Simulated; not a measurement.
# IRb3Be2F8, PBE: a self-consistent calculation at fixed positions

Program: an electronic-structure code (development build), plane waves with its own PAW datasets. The cell is a known structure type with other elements put in, then strained and with its atoms displaced. It was generated, and needn't be a real material.

## Input

Lengths are in Å, energies in eV and positions fractional. Keys for the starting density, mixing and convergence are left out.

```yaml
crystal:
  lattice:
    - [5.972355, -0.065095, 0.152441]
    - [-3.042551, 5.095948, 0.023723]
    - [0.198423, 0.150216, 7.561351]
  atoms:
    - { symbol: I, position: [0.997139, 0.002248, 0.000833] }
    - { symbol: Rb, position: [0.989451, 0.99487, 0.499289] }
    - { symbol: Rb, position: [0.340111, 0.669835, 0.144208] }
    - { symbol: Rb, position: [0.669614, 0.331711, 0.855223] }
    - { symbol: Be, position: [0.335766, 0.67063, 0.748203] }
    - { symbol: Be, position: [0.665896, 0.327149, 0.25846] }
    - { symbol: F, position: [0.332165, 0.670366, 0.53763] }
    - { symbol: F, position: [0.65855, 0.32912, 0.46041] }
    - { symbol: F, position: [0.182721, 0.809598, 0.822551] }
    - { symbol: F, position: [0.192132, 0.375212, 0.830682] }
    - { symbol: F, position: [0.625387, 0.822403, 0.83455] }
    - { symbol: F, position: [0.817037, 0.199817, 0.17086] }
    - { symbol: F, position: [0.376443, 0.186728, 0.177813] }
    - { symbol: F, position: [0.802552, 0.628651, 0.173097] }
kpoints:
  mp_grid: { grid: [4, 4, 3], shift: [0.5, 0.0, 0.5] }
magnetization:
  spin_polarized: false
scf:
  occupations: { method: fermi_dirac }
  lower_state_search: "off"
hamiltonian:
  pseudopotentials: { kind: paw }
  xc: pbe
basis:
  ecutwfc: 420
```

## Result

- Free energy: -23977.4357 eV per cell, -1712.6740 eV per atom (its zero depends on the PAW datasets)
- Energy extrapolated to zero smearing: -23977.3164 eV per cell
- Valence electrons: 104
- k-points at the start of the run: 24
- Spin: not polarised

Electrons near each atom are the smooth valence density's integral over a sphere (radii in Å: I 1.40, Rb 1.40, Be 1.31, F 0.96). The spheres may overlap, only waves up to 11 Å⁻¹ are summed, and the values aren't ionic charges.

| Atom | Electrons |
|---|---|
| I 1 | 15.13 |
| Rb 2 | 7.43 |
| Rb 3 | 7.50 |
| Rb 4 | 7.49 |
| Be 5 | 4.71 |
| Be 6 | 5.09 |
| F 7 | 6.72 |
| F 8 | 6.75 |
| F 9 | 6.76 |
| F 10 | 6.76 |
| F 11 | 6.76 |
| F 12 | 6.78 |
| F 13 | 6.76 |
| F 14 | 6.75 |

Long-wave Fourier components of the smooth valence density, as its integral over the cell times exp(-iG·r), in electrons:

| h k l | d, Å | Re | Im |
|---|---|---|---|
| 0 0 1 | 7.549 | 22.9 | -0.39 |
| 1 -1 0 | 5.192 | 6.82 | 0.62 |
| 1 0 0 | 5.086 | 6.08 | 0.79 |
| 0 1 0 | 5.059 | 7.34 | -0.14 |
| 1 0 1 | 4.351 | 18.7 | 1.25 |
| 1 -1 1 | 4.329 | 1.29 | 0.34 |
| 0 1 1 | 4.284 | 0.60 | 0.08 |
| 1 -1 -1 | 4.229 | 18.7 | 1.99 |
| 0 1 -1 | 4.126 | 18.5 | -0.69 |
| 1 0 -1 | 4.097 | 0.80 | -0.12 |
| 0 0 2 | 3.775 | 3.61 | 0.48 |
| 1 0 2 | 3.130 | 9.38 | 0.52 |
| 1 -1 2 | 3.090 | 12.1 | 1.51 |
| 0 1 2 | 3.086 | 12.4 | 0.55 |

This state isn't known to be the ground state.
